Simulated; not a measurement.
# Ge3Hg3Ag3, PBE: a self-consistent calculation at fixed positions

Program: an electronic-structure code (development build), plane waves with its own PAW datasets. The cell is a known structure type with other elements put in, at an estimated volume. It was generated, and needn't be a real material.

## Input

Lengths are in Å, energies in eV and positions fractional. Keys for the starting density, mixing and convergence are left out.

```yaml
crystal:
  lattice:
    - [7.20117, 0.0, 0.0]
    - [-3.600585, 6.236398, 0.0]
    - [0.0, 0.0, 4.226005]
  atoms:
    - { symbol: Ge, position: [0.0, 0.0, 0.0] }
    - { symbol: Hg, position: [0.58159, 0.0, 0.0] }
    - { symbol: Hg, position: [0.41841, 0.41841, 0.0] }
    - { symbol: Hg, position: [0.0, 0.58159, 0.0] }
    - { symbol: Ge, position: [0.3333, 0.6667, 0.5] }
    - { symbol: Ge, position: [0.6667, 0.3333, 0.5] }
    - { symbol: Ag, position: [0.25011, 0.0, 0.5] }
    - { symbol: Ag, position: [0.74989, 0.74989, 0.5] }
    - { symbol: Ag, position: [0.0, 0.25011, 0.5] }
kpoints:
  mp_grid: { grid: [3, 3, 4], shift: [0.0, 0.0, 0.0] }
magnetization:
  spin_polarized: false
scf:
  occupations: { method: fermi_dirac }
  lower_state_search: "off"
hamiltonian:
  pseudopotentials: { kind: paw }
  xc: pbe
basis:
  ecutwfc: 420
```

## Result

- Free energy: -77094.8723 eV per cell, -8566.0969 eV per atom (its zero depends on the PAW datasets)
- Energy extrapolated to zero smearing: -77094.7757 eV per cell
- Valence electrons: 159
- k-points at the start of the run: 12
- Spin: not polarised

Electrons near each atom are the smooth valence density's integral over a sphere (radii in Å: Ge 1.40, Hg 1.40, Ag 1.40). The spheres may overlap, only waves up to 11 Å⁻¹ are summed, and the values aren't ionic charges.

| Atom | Electrons |
|---|---|
| Ge 1 | 12.76 |
| Hg 2 | 18.54 |
| Hg 3 | 18.54 |
| Hg 4 | 18.54 |
| Ge 5 | 12.73 |
| Ge 6 | 12.73 |
| Ag 7 | 17.98 |
| Ag 8 | 17.98 |
| Ag 9 | 17.98 |

Long-wave Fourier components of the smooth valence density, as its integral over the cell times exp(-iG·r), in electrons:

| h k l | d, Å | Re | Im |
|---|---|---|---|
| 0 1 0 | 6.236 | 3.90 | 0.00 |
| 1 0 0 | 6.236 | 3.90 | 0.00 |
| 1 -1 0 | 6.236 | 3.89 | 0.00 |
| 0 0 1 | 4.226 | -10.4 | 0.00 |
| 1 1 0 | 3.601 | 0.06 | -2.14 |
| 1 -2 0 | 3.601 | 0.06 | -2.14 |
| 2 -1 0 | 3.601 | 0.06 | 2.14 |
| 0 1 1 | 3.498 | -3.46 | 0.00 |
| 0 1 -1 | 3.498 | -3.46 | 0.00 |
| 1 0 1 | 3.498 | -3.46 | 0.00 |
| 1 0 -1 | 3.498 | -3.46 | 0.00 |
| 1 -1 1 | 3.498 | -3.45 | 0.00 |
| 1 -1 -1 | 3.498 | -3.45 | 0.00 |
| 0 2 0 | 3.118 | 13.3 | 0.00 |

This state isn't known to be the ground state.
